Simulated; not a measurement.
# N2Cu2Sr6, PBE: a self-consistent calculation at fixed positions

Program: an electronic-structure code (development build), plane waves with its own PAW datasets. The cell is a known structure type with other elements put in, at an estimated volume. It was generated, and needn't be a real material.

## Input

Lengths are in Å, energies in eV and positions fractional. Keys for the starting density, mixing and convergence are left out.

```yaml
crystal:
  lattice:
    - [5.00357288, 0.0, 0.0]
    - [0.0, 5.00357288, 0.0]
    - [0.0, 0.0, 10.00714577]
  atoms:
    - { symbol: "N", position: [0.0, 0.0, 0.0] }
    - { symbol: "N", position: [0.0, 0.0, 0.5] }
    - { symbol: Cu, position: [0.5, 0.5, 0.25] }
    - { symbol: Cu, position: [0.5, 0.5, 0.75] }
    - { symbol: Sr, position: [0.0, 0.5, 0.25] }
    - { symbol: Sr, position: [0.0, 0.5, 0.75] }
    - { symbol: Sr, position: [0.5, 0.0, 0.25] }
    - { symbol: Sr, position: [0.5, 0.0, 0.75] }
    - { symbol: Sr, position: [0.5, 0.5, 0.0] }
    - { symbol: Sr, position: [0.5, 0.5, 0.5] }
kpoints:
  mp_grid: { grid: [4, 4, 2], shift: [0.0, 0.0, 0.0] }
magnetization:
  spin_polarized: false
scf:
  occupations: { method: fermi_dirac }
hamiltonian:
  pseudopotentials: { kind: paw }
  xc: pbe
basis:
  ecutwfc: 420
```

## Result

- Free energy: -35271.4814 eV per cell, -3527.1481 eV per atom (its zero depends on the PAW datasets)
- Energy extrapolated to zero smearing: -35271.4041 eV per cell
- Valence electrons: 108
- k-points at the start of the run: 12
- Spin: not polarised

Electrons near each atom are the smooth valence density's integral over a sphere (radii in Å: N 1.02, Cu 1.40, Sr 1.40). The spheres may overlap, only waves up to 11 Å⁻¹ are summed, and the values aren't ionic charges.

| Atom | Electrons |
|---|---|
| N 1 | 4.28 |
| N 2 | 4.28 |
| Cu 3 | 19.21 |
| Cu 4 | 19.21 |
| Sr 5 | 8.26 |
| Sr 6 | 8.26 |
| Sr 7 | 8.26 |
| Sr 8 | 8.26 |
| Sr 9 | 8.26 |
| Sr 10 | 8.26 |

Long-wave Fourier components of the smooth valence density, as its integral over the cell times exp(-iG·r), in electrons:

| h k l | d, Å | Re | Im |
|---|---|---|---|
| 0 0 2 | 5.004 | -39.6 | 0.00 |
| 0 1 0 | 5.004 | -39.6 | 0.00 |
| 1 0 0 | 5.004 | -39.6 | 0.00 |
| 0 1 2 | 3.538 | 28.4 | 0.00 |
| 0 1 -2 | 3.538 | 28.4 | 0.00 |
| 1 0 2 | 3.538 | 28.4 | 0.00 |
| 1 0 -2 | 3.538 | 28.4 | 0.00 |
| 1 1 0 | 3.538 | 28.4 | 0.00 |
| 1 -1 0 | 3.538 | 28.4 | 0.00 |
| 1 1 2 | 2.889 | 4.37 | 0.00 |
| 1 1 -2 | 2.889 | 4.37 | 0.00 |
| 1 -1 2 | 2.889 | 4.37 | 0.00 |
| 1 -1 -2 | 2.889 | 4.37 | 0.00 |
| 0 0 4 | 2.502 | 53.4 | 0.00 |

This state isn't known to be the ground state.
